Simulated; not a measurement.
# OSn, PBE: a self-consistent calculation at fixed positions

Program: an electronic-structure code (development build), plane waves with its own PAW datasets. The system is an isolated atom, molecule or cluster in a periodic box.

## Input

Lengths are in Å, energies in eV and positions fractional. Keys for the starting density, mixing and convergence are left out.

```yaml
crystal:
  lattice:
    - [10.815878, 0.0, 0.0]
    - [0.0, 10.815878, 0.0]
    - [0.0, 0.0, 10.815878]
  atoms:
    - { symbol: O, position: [0.5, 0.5, 0.411428921], spin: 1.0 }
    - { symbol: Sn, position: [0.5, 0.5, 0.588571079], spin: 1.0 }
kpoints:
  mp_grid: { grid: [1, 1, 1], shift: [0.0, 0.0, 0.0] }
magnetization:
  spin_polarized: true
scf:
  occupations: { method: fermi_dirac, width: 0.0382 }
hamiltonian:
  pseudopotentials: { kind: paw }
  xc: pbe
basis:
  ecutwfc: 420
```

## Result

- Free energy: -6589.0600 eV per cell, -3294.5300 eV per atom (its zero depends on the PAW datasets)
- Energy extrapolated to zero smearing: -6589.0600 eV per cell
- Valence electrons: 20
- k-points at the start of the run: 1
- Spin: collinear, with every site's spin moment under 0.01 μB

Electrons near each atom are the smooth valence density's integral over a sphere (radii in Å: O 0.95, Sn 1.40). The spheres may overlap, only waves up to 11 Å⁻¹ are summed, and the values aren't ionic charges.

| Atom | Electrons |
|---|---|
| O 1 | 5.47 |
| Sn 2 | 12.27 |

Long-wave Fourier components of the smooth valence density, as its integral over the cell times exp(-iG·r), in electrons:

| h k l | d, Å | Re | Im |
|---|---|---|---|
| 0 0 1 | 10.816 | -16.2 | 3.46 |
| 0 1 0 | 10.816 | -19.2 | 0.00 |
| 1 0 0 | 10.816 | -19.2 | 0.00 |
| 0 1 1 | 7.648 | 15.5 | -3.28 |
| 0 1 -1 | 7.648 | 15.5 | 3.28 |
| 1 0 1 | 7.648 | 15.5 | -3.28 |
| 1 0 -1 | 7.648 | 15.5 | 3.28 |
| 1 1 0 | 7.648 | 18.4 | 0.00 |
| 1 -1 0 | 7.648 | 18.4 | 0.00 |
| 1 1 1 | 6.245 | -15.0 | 3.12 |
| 1 1 -1 | 6.245 | -15.0 | -3.12 |
| 1 -1 1 | 6.245 | -15.0 | 3.12 |
| 1 -1 -1 | 6.245 | -15.0 | -3.12 |
| 0 0 2 | 5.408 | 7.33 | -4.82 |

This state isn't known to be the ground state.
